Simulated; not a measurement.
# Ge2Cd2Br2Se4, LDA with spin-orbit coupling: a self-consistent calculation at fixed positions

Program: an electronic-structure code (development build), plane waves with its own PAW datasets. The cell is a known structure type with other elements put in, at an estimated volume. It was generated, and needn't be a real material.

## Input

Lengths are in Å, energies in eV and positions fractional. Keys for the starting density, mixing and convergence are left out.

```yaml
crystal:
  lattice:
    - [0.0, 3.983406, 0.0]
    - [6.555241, -1.991703, 0.0]
    - [0.189645, 0.0, -9.787961]
  atoms:
    - { symbol: Ge, position: [0.28673, 0.57346, 0.31185] }
    - { symbol: Ge, position: [0.71327, 0.42654, 0.68815] }
    - { symbol: Cd, position: [0.0, 0.0, 0.0] }
    - { symbol: Cd, position: [0.0, 0.0, 0.5] }
    - { symbol: Br, position: [0.36487, 0.72974, 0.92411] }
    - { symbol: Br, position: [0.63513, 0.27026, 0.07589] }
    - { symbol: Se, position: [0.35424, 0.70848, 0.54971] }
    - { symbol: Se, position: [0.64576, 0.29152, 0.45029] }
    - { symbol: Se, position: [0.91539, 0.83078, 0.25877] }
    - { symbol: Se, position: [0.08461, 0.16922, 0.74123] }
kpoints:
  mp_grid: { grid: [5, 3, 2], shift: [0.0, 0.5, 0.0] }
magnetization:
  noncollinear: true
  spin_orbit: true
scf:
  occupations: { method: fermi_dirac }
hamiltonian:
  pseudopotentials: { kind: paw_fr }
  xc: lda
basis:
  ecutwfc: 420
```

## Result

- Free energy: -51597.7712 eV per cell, -5159.7771 eV per atom (its zero depends on the PAW datasets)
- Energy extrapolated to zero smearing: -51597.6706 eV per cell
- Valence electrons: 146
- k-points at the start of the run: 16
- Spin: spinor wavefunctions, with every site's spin moment under 0.01 μB

Electrons near each atom are the smooth valence density's integral over a sphere (radii in Å: Ge 1.40, Cd 1.40, Br 1.40, Se 1.40). The spheres may overlap, only waves up to 11 Å⁻¹ are summed, and the values aren't ionic charges.

| Atom | Electrons |
|---|---|
| Ge 1 | 12.61 |
| Ge 2 | 12.61 |
| Cd 3 | 18.65 |
| Cd 4 | 18.75 |
| Br 5 | 6.00 |
| Br 6 | 6.00 |
| Se 7 | 14.92 |
| Se 8 | 14.92 |
| Se 9 | 14.94 |
| Se 10 | 14.94 |

Long-wave Fourier components of the smooth valence density, as its integral over the cell times exp(-iG·r), in electrons:

| h k l | d, Å | Re | Im |
|---|---|---|---|
| 0 0 1 | 9.788 | -29.5 | 0.00 |
| 0 1 0 | 6.554 | 18.7 | 0.00 |
| 0 1 1 | 5.495 | 34.3 | 0.00 |
| 0 1 -1 | 5.398 | -8.04 | 0.00 |
| 0 0 2 | 4.894 | 17.9 | 0.00 |
| 0 1 2 | 3.958 | 25.2 | 0.00 |
| 0 1 -2 | 3.885 | 28.6 | 0.00 |
| 1 0 0 | 3.811 | 26.6 | 0.00 |
| 1 -1 0 | 3.811 | 26.6 | 0.00 |
| 1 0 1 | 3.558 | 11.9 | 0.00 |
| 1 -1 -1 | 3.558 | 11.9 | 0.00 |
| 1 0 -1 | 3.545 | 8.44 | 0.00 |
| 1 -1 1 | 3.545 | 8.44 | 0.00 |
| 0 2 0 | 3.277 | 2.06 | 0.00 |

This state isn't known to be the ground state.
